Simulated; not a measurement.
# OV, PBE: a self-consistent calculation at fixed positions

Program: an electronic-structure code (development build), plane waves with its own PAW datasets. The system is an isolated atom, molecule or cluster in a periodic box.

## Input

Lengths are in Å, energies in eV and positions fractional. Keys for the starting density, mixing and convergence are left out.

```yaml
crystal:
  lattice:
    - [6.927636, 0.0, 0.0]
    - [0.0, 9.830537, 0.0]
    - [0.0, 0.0, 7.587754]
  atoms:
    - { symbol: O, position: [0.774195, 0.823862, 0.948763] }
    - { symbol: V, position: [0.588922, 0.635969, 0.966164] }
kpoints:
  mp_grid: { grid: [1, 1, 1], shift: [0.0, 0.0, 0.0] }
magnetization:
  spin_polarized: false
scf:
  occupations: { method: fermi_dirac }
  lower_state_search: "off"
hamiltonian:
  pseudopotentials: { kind: paw }
  xc: pbe
basis:
  ecutwfc: 420
```

## Result

- Free energy: -3471.1236 eV per cell, -1735.5618 eV per atom (its zero depends on the PAW datasets)
- Energy extrapolated to zero smearing: -3470.8907 eV per cell
- Valence electrons: 19
- k-points at the start of the run: 1
- Spin: not polarised

Electrons near each atom are the smooth valence density's integral over a sphere (radii in Å: O 0.95, V 1.40). The spheres may overlap, only waves up to 11 Å⁻¹ are summed, and the values aren't ionic charges.

| Atom | Electrons |
|---|---|
| O 1 | 5.25 |
| V 2 | 11.44 |

Long-wave Fourier components of the smooth valence density, as its integral over the cell times exp(-iG·r), in electrons:

| h k l | d, Å | Re | Im |
|---|---|---|---|
| 0 1 0 | 9.831 | -4.99 | 14.6 |
| 0 0 1 | 7.588 | 17.0 | 4.35 |
| 1 0 0 | 6.928 | -8.65 | 12.0 |
| 0 1 1 | 6.007 | -7.96 | 12.4 |
| 0 1 -1 | 6.007 | -1.13 | 13.8 |
| 1 1 0 | 5.663 | -3.19 | -7.51 |
| 1 -1 0 | 5.663 | 15.8 | 4.88 |
| 1 0 1 | 5.116 | -10.8 | 9.19 |
| 1 0 -1 | 5.116 | -4.94 | 12.4 |
| 0 2 0 | 4.915 | -4.93 | -5.96 |
| 1 1 1 | 4.538 | -1.64 | -8.02 |
| 1 1 -1 | 4.538 | -3.95 | -5.84 |
| 1 -1 1 | 4.538 | 13.2 | 8.10 |
| 1 -1 -1 | 4.538 | 15.5 | 0.75 |

This state isn't known to be the ground state.
